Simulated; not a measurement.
# Ta2O2, a composed functional: a self-consistent calculation at fixed positions

Program: an electronic-structure code (development build), plane waves with its own PAW datasets. The cell is strained, with displaced atoms. It was generated, and needn't be a real material.

## Input

Lengths are in Å, energies in eV and positions fractional. Keys for the starting density, mixing and convergence are left out.

```yaml
crystal:
  lattice:
    - [-4.438256, 2.204307, 2.161929]
    - [2.292482, -0.046818, 2.355454]
    - [2.213118, 2.159742, 0.032546]
  atoms:
    - { symbol: Ta, position: [0.038322, 0.994277, 0.005853] }
    - { symbol: Ta, position: [0.488327, 0.461317, 0.478859] }
    - { symbol: O, position: [0.285772, 0.743698, 0.793393] }
    - { symbol: O, position: [0.767978, 0.213508, 0.295262] }
kpoints:
  mp_grid: { grid: [2, 5, 5], shift: [0, 0, 0] }
magnetization:
  spin_polarized: false
scf:
  occupations: { method: gaussian, width: 0.118 }
hamiltonian:
  pseudopotentials: { kind: paw }
  xc: { preset: r2scan0, exx: 0.177 }
basis:
  ecutwfc: 500
```

## Result

The hybrid ran on the mesh above. Its free energy and density were then corrected to a 4×6×7 mesh, by adding the change that an r2SCAN run showed between the two meshes.

- Free energy: -21017.2487 eV per cell, -5254.3122 eV per atom (its zero depends on the PAW datasets)
- Valence electrons: 38
- k-points at the start of the run: 26
- Spin: not polarised

Electrons near each atom are the smooth valence density's integral over a sphere (radii in Å: Ta 1.40, O 0.95). The spheres may overlap, only waves up to 11 Å⁻¹ are summed, and the values aren't ionic charges.

| Atom | Electrons |
|---|---|
| Ta 1 | 11.39 |
| Ta 2 | 11.60 |
| O 3 | 5.95 |
| O 4 | 5.78 |

Long-wave Fourier components of the smooth valence density, as its integral over the cell times exp(-iG·r), in electrons:

| h k l | d, Å | Re | Im |
|---|---|---|---|
| 1 0 0 | 5.082 | -0.83 | -3.09 |
| 0 1 0 | 2.810 | 0.93 | -1.29 |
| 1 -1 -1 | 2.710 | -0.21 | 0.30 |
| 1 -1 0 | 2.662 | 3.39 | -0.11 |
| 0 0 1 | 2.638 | -0.05 | -1.01 |
| 0 1 1 | 2.588 | 2.60 | 3.17 |
| 1 0 -1 | 2.541 | 2.64 | -2.30 |
| 2 0 0 | 2.541 | 2.46 | 0.97 |
| 1 1 0 | 2.296 | 15.5 | 0.26 |
| 2 -1 -1 | 2.234 | 14.7 | -4.27 |
| 1 0 1 | 2.182 | 13.9 | -3.18 |
| 2 -1 0 | 2.072 | -0.39 | -1.58 |
| 1 1 1 | 2.042 | 1.16 | -2.70 |
| 2 0 -1 | 2.027 | 0.40 | -1.58 |

This state isn't known to be the ground state.
